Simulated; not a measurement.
# Pd2Mn, LDA: a self-consistent calculation at fixed positions

Program: an electronic-structure code (development build), plane waves with its own PAW datasets. The cell is a crystal's, with a point defect. It was generated, and needn't be a real material.

## Input

Lengths are in Å, energies in eV and positions fractional. Keys for the starting density, mixing and convergence are left out.

```yaml
crystal:
  lattice:
    - [0.138362, 3.015153, 3.114525]
    - [3.233904, 0.009509, 3.243378]
    - [3.230904, 3.141006, 0.012509]
  atoms:
    - { symbol: Pd, position: [0.497308, 0.486716, 0.513329] }
    - { symbol: Mn, position: [0.258827, 0.237953, 0.230948] }
    - { symbol: Pd, position: [0.99089, 0.021842, 0.985558] }
kpoints:
  mp_grid: { grid: [5, 5, 5], shift: [0.5, 0.5, 0.5] }
magnetization:
  spin_polarized: false
scf:
  occupations: { method: fermi_dirac }
  lower_state_search: "off"
hamiltonian:
  pseudopotentials: { kind: paw }
  xc: lda
basis:
  ecutwfc: 420
```

## Result

- Free energy: -17526.6166 eV per cell, -5842.2055 eV per atom (its zero depends on the PAW datasets)
- Energy extrapolated to zero smearing: -17526.4552 eV per cell
- Valence electrons: 51
- k-points at the start of the run: 63
- Spin: not polarised

Electrons near each atom are the smooth valence density's integral over a sphere (radii in Å: Pd 1.40, Mn 1.40). The spheres may overlap, only waves up to 11 Å⁻¹ are summed, and the values aren't ionic charges.

| Atom | Electrons |
|---|---|
| Pd 1 | 17.03 |
| Mn 2 | 14.19 |
| Pd 3 | 17.04 |

Long-wave Fourier components of the smooth valence density, as its integral over the cell times exp(-iG·r), in electrons:

| h k l | d, Å | Re | Im |
|---|---|---|---|
| 1 1 1 | 3.679 | -1.61 | 11.3 |
| 0 0 1 | 3.664 | 1.36 | -9.05 |
| 0 1 0 | 3.663 | 0.79 | -14.3 |
| 1 0 0 | 3.469 | -0.64 | -10.6 |
| 1 1 0 | 3.168 | 13.4 | 0.03 |
| 0 1 1 | 3.159 | 13.6 | -2.66 |
| 1 0 1 | 3.070 | 13.0 | 0.27 |
| 1 2 1 | 2.290 | 25.9 | 1.58 |
| 1 1 2 | 2.252 | 25.4 | 2.44 |
| 0 1 -1 | 2.249 | 25.3 | -0.88 |
| 1 0 -1 | 2.187 | 24.7 | -0.86 |
| 2 1 1 | 2.163 | 24.5 | 1.52 |
| 1 -1 0 | 2.154 | 24.2 | -0.01 |
| 1 2 0 | 1.942 | -0.74 | 4.35 |

This state isn't known to be the ground state.
